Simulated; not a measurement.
# Zn4P4Ca2, a composed functional: a self-consistent calculation at fixed positions

Program: an electronic-structure code (development build), plane waves with its own PAW datasets. The cell is disordered. It was generated, and needn't be a real material.

## Input

Lengths are in Å, energies in eV and positions fractional. Keys for the starting density, mixing and convergence are left out.

```yaml
crystal:
  lattice:
    - [5.440859, -0.078802, 0.558534]
    - [0.269647, 6.450231, 0.352498]
    - [0.800098, 0.303536, 5.942786]
  atoms:
    - { symbol: Zn, position: [0.288705, 0.70049, 0.235554] }
    - { symbol: Zn, position: [0.073849, 0.308569, 0.244457] }
    - { symbol: Zn, position: [0.432523, 0.357484, 0.468887] }
    - { symbol: Zn, position: [0.427841, 0.46369, 0.886918] }
    - { symbol: P, position: [0.898819, 0.035739, 0.580376] }
    - { symbol: P, position: [0.834961, 0.635891, 0.489743] }
    - { symbol: P, position: [0.453603, 0.080475, 0.049575] }
    - { symbol: P, position: [0.877374, 0.235778, 0.911862] }
    - { symbol: Ca, position: [0.863405, 0.678714, 0.993145] }
    - { symbol: Ca, position: [0.388976, 0.89344, 0.642948] }
kpoints:
  mp_grid: { grid: [4, 3, 3], shift: [0.0, 0.0, 0.0] }
magnetization:
  spin_polarized: false
scf:
  occupations: { method: fermi_dirac }
  lower_state_search: "off"
hamiltonian:
  pseudopotentials: { kind: paw }
  xc: { exchange: r2scan, correlation: pbe }
basis:
  ecutwfc: 500
```

## Result

- Free energy: -19981.2482 eV per cell, -1998.1248 eV per atom (its zero depends on the PAW datasets)
- Energy extrapolated to zero smearing: -19981.1991 eV per cell
- Valence electrons: 88
- k-points at the start of the run: 19
- Spin: not polarised

Electrons near each atom are the smooth valence density's integral over a sphere (radii in Å: Zn 1.40, P 1.39, Ca 1.40). The spheres may overlap, only waves up to 11 Å⁻¹ are summed, and the values aren't ionic charges.

| Atom | Electrons |
|---|---|
| Zn 1 | 11.18 |
| Zn 2 | 11.21 |
| Zn 3 | 11.00 |
| Zn 4 | 11.22 |
| P 5 | 4.37 |
| P 6 | 4.31 |
| P 7 | 4.41 |
| P 8 | 4.33 |
| Ca 9 | 8.43 |
| Ca 10 | 8.48 |

Long-wave Fourier components of the smooth valence density, as its integral over the cell times exp(-iG·r), in electrons:

| h k l | d, Å | Re | Im |
|---|---|---|---|
| 0 1 0 | 6.426 | -16.6 | -1.76 |
| 0 0 1 | 5.806 | 1.63 | -7.28 |
| 1 0 0 | 5.319 | -9.13 | -16.1 |
| 0 1 1 | 4.553 | -8.15 | 11.0 |
| 1 0 1 | 4.470 | -5.30 | -6.92 |
| 1 1 0 | 4.112 | 3.38 | 3.96 |
| 0 1 -1 | 4.099 | -4.03 | -2.06 |
| 1 -1 0 | 4.083 | 5.58 | 5.65 |
| 1 1 1 | 3.829 | -4.22 | 3.56 |
| 1 0 -1 | 3.537 | 15.1 | 15.3 |
| 1 -1 1 | 3.528 | 9.16 | 8.02 |
| 0 2 0 | 3.213 | -9.04 | 9.16 |
| 1 -1 -1 | 3.179 | -9.52 | -5.00 |
| 1 1 -1 | 3.024 | 0.96 | -2.99 |

This state isn't known to be the ground state.
